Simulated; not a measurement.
# Pb3Nb, a composed functional: a self-consistent calculation at fixed positions

Program: an electronic-structure code (development build), plane waves with its own PAW datasets. The cell is a known structure type with other elements put in, at an estimated volume. It was generated, and needn't be a real material.

## Input

Lengths are in Å, energies in eV and positions fractional. Keys for the starting density, mixing and convergence are left out.

```yaml
crystal:
  lattice:
    - [4.712299, 0.0, 0.0]
    - [0.0, 4.712299, 0.0]
    - [0.0, 0.0, 4.712299]
  atoms:
    - { symbol: Pb, position: [0.0, 0.5, 0.5] }
    - { symbol: Pb, position: [0.5, 0.0, 0.5] }
    - { symbol: Pb, position: [0.5, 0.5, 0.0] }
    - { symbol: Nb, position: [0.0, 0.0, 0.0] }
kpoints:
  mp_grid: { grid: [2, 2, 2], shift: [0, 0, 0] }
magnetization:
  spin_polarized: false
scf:
  occupations: { method: gaussian, width: 0.0179 }
hamiltonian:
  pseudopotentials: { kind: paw }
  xc: { preset: r2scan0, exx: 0.222 }
basis:
  ecutwfc: 500
```

## Result

The hybrid ran on the mesh above. Its free energy and density were then corrected to a 4×4×4 mesh, by adding the change that an r2SCAN run showed between the two meshes.

- Free energy: -40315.8682 eV per cell, -10078.9671 eV per atom (its zero depends on the PAW datasets)
- Valence electrons: 55
- k-points at the start of the run: 4
- Spin: not polarised

Electrons near each atom are the smooth valence density's integral over a sphere (radii in Å: Pb 1.40, Nb 1.40). The spheres may overlap, only waves up to 11 Å⁻¹ are summed, and the values aren't ionic charges.

| Atom | Electrons |
|---|---|
| Pb 1 | 12.05 |
| Pb 2 | 12.05 |
| Pb 3 | 12.05 |
| Nb 4 | 10.91 |

Long-wave Fourier components of the smooth valence density, as its integral over the cell times exp(-iG·r), in electrons:

| h k l | d, Å | Re | Im |
|---|---|---|---|
| 0 0 1 | 4.712 | -0.86 | 0.00 |
| 0 1 0 | 4.712 | -0.86 | 0.00 |
| 1 0 0 | 4.712 | -0.86 | 0.00 |
| 0 1 1 | 3.332 | -0.95 | 0.00 |
| 0 1 -1 | 3.332 | -0.95 | 0.00 |
| 1 0 1 | 3.332 | -0.95 | 0.00 |
| 1 0 -1 | 3.332 | -0.95 | 0.00 |
| 1 1 0 | 3.332 | -0.95 | 0.00 |
| 1 -1 0 | 3.332 | -0.95 | 0.00 |
| 1 1 1 | 2.721 | 26.0 | 0.00 |
| 1 1 -1 | 2.721 | 26.0 | 0.00 |
| 1 -1 1 | 2.721 | 26.0 | 0.00 |
| 1 -1 -1 | 2.721 | 26.0 | 0.00 |
| 0 0 2 | 2.356 | 21.5 | 0.00 |

This state isn't known to be the ground state.
